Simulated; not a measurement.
# LaSn2Ag2, a composed functional: a self-consistent calculation at fixed positions

Program: an electronic-structure code (development build), plane waves with its own PAW datasets. The cell is a known structure type with other elements put in, then strained and with its atoms displaced. It was generated, and needn't be a real material.

## Input

Lengths are in Å, energies in eV and positions fractional. Keys for the starting density, mixing and convergence are left out.

```yaml
crystal:
  lattice:
    - [-0.059248, 4.550247, 0.005527]
    - [4.534258, -0.059248, -0.108678]
    - [2.373992, 2.238558, -6.239387]
  atoms:
    - { symbol: La, position: [0.016138, 0.968497, 0.993194] }
    - { symbol: Sn, position: [0.335342, 0.342237, 0.295637] }
    - { symbol: Sn, position: [0.6217, 0.610788, 0.776098] }
    - { symbol: Ag, position: [0.682159, 0.306454, 0.528083] }
    - { symbol: Ag, position: [0.282988, 0.805745, 0.446485] }
kpoints:
  mp_grid: { grid: [4, 4, 3], shift: [0.5, 0.0, 0.0] }
magnetization:
  spin_polarized: false
scf:
  occupations: { method: methfessel_paxton, width: 0.1438 }
  lower_state_search: "off"
hamiltonian:
  pseudopotentials: { kind: paw }
  xc: { exchange: { rpbe: 0.33, pbe: 0.67 }, correlation: pbe }
basis:
  ecutwfc: 420
```

## Result

- Free energy: -33494.1612 eV per cell, -6698.8322 eV per atom (its zero depends on the PAW datasets)
- Energy extrapolated to zero smearing: -33494.1608 eV per cell
- Valence electrons: 77
- k-points at the start of the run: 24
- Spin: not polarised

Electrons near each atom are the smooth valence density's integral over a sphere (radii in Å: La 1.40, Sn 1.40, Ag 1.40). The spheres may overlap, only waves up to 11 Å⁻¹ are summed, and the values aren't ionic charges.

| Atom | Electrons |
|---|---|
| La 1 | 8.11 |
| Sn 2 | 12.59 |
| Sn 3 | 12.31 |
| Ag 4 | 18.22 |
| Ag 5 | 18.34 |

Long-wave Fourier components of the smooth valence density, as its integral over the cell times exp(-iG·r), in electrons:

| h k l | d, Å | Re | Im |
|---|---|---|---|
| 0 0 1 | 6.183 | -26.1 | -1.93 |
| 0 1 1 | 4.318 | -1.01 | 0.56 |
| 1 0 0 | 4.271 | -16.1 | -3.43 |
| 1 0 1 | 4.267 | -7.35 | 1.35 |
| 0 1 0 | 4.191 | -7.60 | -0.75 |
| 1 -1 0 | 3.252 | -1.06 | -12.9 |
| 1 1 1 | 3.169 | -4.78 | 5.83 |
| 0 1 2 | 3.121 | 3.55 | -0.14 |
| 0 0 2 | 3.091 | 11.3 | 11.3 |
| 1 0 -1 | 3.057 | 30.6 | 4.59 |
| 1 0 2 | 3.052 | 20.1 | -2.38 |
| 0 1 -1 | 2.981 | 9.91 | 7.95 |
| 1 -1 -1 | 2.920 | 20.9 | 6.12 |
| 1 1 2 | 2.856 | 28.0 | -1.50 |

This state isn't known to be the ground state.
